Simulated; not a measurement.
# Bi2Hg3Cl8S2, r2SCAN: a self-consistent calculation at fixed positions

Program: an electronic-structure code (development build), plane waves with its own PAW datasets. The cell is a slab in vacuum. It was generated, and needn't be a real material.

## Input

Lengths are in Å, energies in eV and positions fractional. Keys for the starting density, mixing and convergence are left out.

```yaml
crystal:
  lattice:
    - [7.572408, 0.0, 0.0]
    - [-3.629378, 8.492076, 0.0]
    - [0.0, 0.0, 22.49248332]
  atoms:
    - { symbol: Bi, position: [0.322082, 0.378064, 0.48721152] }
    - { symbol: Bi, position: [0.953518, 0.559427, 0.41931552] }
    - { symbol: Hg, position: [0.629806, 0.97414, 0.46484671] }
    - { symbol: Hg, position: [0.319295, 0.869356, 0.59381824] }
    - { symbol: Hg, position: [0.81629, 0.854436, 0.58846549] }
    - { symbol: Cl, position: [0.971411, 0.406203, 0.52588355] }
    - { symbol: Cl, position: [0.260194, 0.49181, 0.37790403] }
    - { symbol: Cl, position: [0.552612, 0.237403, 0.43758081] }
    - { symbol: Cl, position: [0.402915, 0.538403, 0.62019509] }
    - { symbol: Cl, position: [0.683446, 0.619379, 0.46929191] }
    - { symbol: Cl, position: [0.228883, 0.152887, 0.58699777] }
    - { symbol: Cl, position: [0.047605, 0.100911, 0.43776585] }
    - { symbol: Cl, position: [0.212544, 0.771617, 0.47495839] }
    - { symbol: S, position: [0.002129, 0.703886, 0.62209597] }
    - { symbol: S, position: [0.658167, 0.006378, 0.55110473] }
kpoints:
  mp_grid: { grid: [3, 2, 1], shift: [0.0, 0.0, 0.0] }
magnetization:
  spin_polarized: false
scf:
  occupations: { method: fermi_dirac }
  lower_state_search: "off"
hamiltonian:
  pseudopotentials: { kind: paw }
  xc: r2scan
efield:
  axis: 3
  dipole_correction: true
basis:
  ecutwfc: 500
```

## Result

- Free energy: -76791.6963 eV per cell, -5119.4464 eV per atom (its zero depends on the PAW datasets)
- Energy extrapolated to zero smearing: -76791.6682 eV per cell
- Valence electrons: 158
- k-points at the start of the run: 4
- Spin: not polarised

Electrons near each atom are the smooth valence density's integral over a sphere (radii in Å: Bi 1.40, Hg 1.40, Cl 1.28, S 1.32). The spheres may overlap, only waves up to 11 Å⁻¹ are summed, and the values aren't ionic charges.

| Atom | Electrons |
|---|---|
| Bi 1 | 12.40 |
| Bi 2 | 12.54 |
| Hg 3 | 18.86 |
| Hg 4 | 18.53 |
| Hg 5 | 18.58 |
| Cl 6 | 6.10 |
| Cl 7 | 6.19 |
| Cl 8 | 6.18 |
| Cl 9 | 6.09 |
| Cl 10 | 6.23 |
| Cl 11 | 6.13 |
| Cl 12 | 6.15 |
| Cl 13 | 6.22 |
| S 14 | 5.20 |
| S 15 | 5.99 |

Long-wave Fourier components of the smooth valence density, as its integral over the cell times exp(-iG·r), in electrons:

| h k l | d, Å | Re | Im |
|---|---|---|---|
| 0 0 1 | 22.492 | -139 | 11.9 |
| 0 0 2 | 11.246 | 91.2 | -15.9 |
| 0 1 0 | 8.492 | 11.4 | 24.5 |
| 0 1 1 | 7.945 | -28.3 | -3.08 |
| 0 1 -1 | 7.945 | 4.92 | -34.8 |
| 0 0 3 | 7.497 | -34.4 | 8.56 |
| 1 0 0 | 6.963 | -3.14 | -5.70 |
| 1 -1 0 | 6.868 | -3.89 | 11.5 |
| 0 1 2 | 6.777 | 36.8 | -20.6 |
| 0 1 -2 | 6.777 | -14.6 | 30.6 |
| 1 0 1 | 6.652 | 8.26 | 0.65 |
| 1 0 -1 | 6.652 | 0.02 | 4.59 |
| 1 -1 1 | 6.569 | 6.78 | -4.68 |
| 1 -1 -1 | 6.569 | 1.24 | -17.7 |

This state isn't known to be the ground state.
